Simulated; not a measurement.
# Al2F2Ag4Lu4, r2SCAN: a self-consistent calculation at fixed positions

Program: an electronic-structure code (development build), plane waves with its own PAW datasets. The cell is a stack of two films. It was generated, and needn't be a real material.

## Input

Lengths are in Å, energies in eV and positions fractional. Keys for the starting density, mixing and convergence are left out.

```yaml
crystal:
  lattice:
    - [3.512251, -0.020004, -0.01236]
    - [-0.028289, 4.761853, 0.01607]
    - [-0.054165, 0.049796, 14.757456]
  atoms:
    - { symbol: Al, position: [0.028398, 0.458201, 0.079903] }
    - { symbol: Al, position: [0.038112, 0.947724, 0.235732] }
    - { symbol: F, position: [0.525118, 0.937779, 0.084498] }
    - { symbol: F, position: [0.561276, 0.451086, 0.242764] }
    - { symbol: Ag, position: [0.699369, 0.003748, 0.429359] }
    - { symbol: Ag, position: [0.723196, 0.499988, 0.592478] }
    - { symbol: Ag, position: [0.734294, 0.009402, 0.753955] }
    - { symbol: Ag, position: [0.707258, 0.5058, 0.918678] }
    - { symbol: Lu, position: [0.259124, 0.501318, 0.431857] }
    - { symbol: Lu, position: [0.227151, 0.005618, 0.592412] }
    - { symbol: Lu, position: [0.225369, 0.500794, 0.757846] }
    - { symbol: Lu, position: [0.233711, 0.99582, 0.918092] }
kpoints:
  mp_grid: { grid: [5, 4, 2], shift: [0.0, 0.5, 0.5] }
magnetization:
  spin_polarized: false
scf:
  occupations: { method: fermi_dirac }
  lower_state_search: "off"
hamiltonian:
  pseudopotentials: { kind: paw }
  xc: r2scan
basis:
  ecutwfc: 500
```

## Result

- Free energy: -92090.6481 eV per cell, -7674.2207 eV per atom (its zero depends on the PAW datasets)
- Energy extrapolated to zero smearing: -92090.5694 eV per cell
- Valence electrons: 196
- k-points at the start of the run: 20
- Spin: not polarised

Electrons near each atom are the smooth valence density's integral over a sphere (radii in Å: Al 1.40, F 0.96, Ag 1.40, Lu 1.40). The spheres may overlap, only waves up to 11 Å⁻¹ are summed, and the values aren't ionic charges.

| Atom | Electrons |
|---|---|
| Al 1 | 1.60 |
| Al 2 | 1.47 |
| F 3 | 6.64 |
| F 4 | 6.62 |
| Ag 5 | 18.22 |
| Ag 6 | 18.31 |
| Ag 7 | 18.30 |
| Ag 8 | 18.29 |
| Lu 9 | 22.82 |
| Lu 10 | 22.91 |
| Lu 11 | 22.92 |
| Lu 12 | 22.82 |

Long-wave Fourier components of the smooth valence density, as its integral over the cell times exp(-iG·r), in electrons:

| h k l | d, Å | Re | Im |
|---|---|---|---|
| 0 0 1 | 14.757 | -26.9 | 55.2 |
| 0 0 2 | 7.378 | 18.5 | 22.9 |
| 0 0 3 | 4.919 | -8.10 | 0.98 |
| 0 1 0 | 4.761 | -0.29 | -0.10 |
| 0 1 1 | 4.540 | 7.86 | 7.92 |
| 0 1 -1 | 4.523 | 7.58 | -1.02 |
| 0 1 2 | 4.013 | 12.8 | -4.91 |
| 0 1 -2 | 3.989 | 12.2 | 11.8 |
| 0 0 4 | 3.689 | -7.66 | 28.5 |
| 1 0 0 | 3.512 | -15.4 | -16.5 |
| 0 1 3 | 3.433 | 7.14 | 8.15 |
| 1 0 -1 | 3.422 | -11.4 | -5.83 |
| 1 0 1 | 3.411 | 8.50 | 15.1 |
| 0 1 -3 | 3.410 | 2.40 | -7.87 |

This state isn't known to be the ground state.
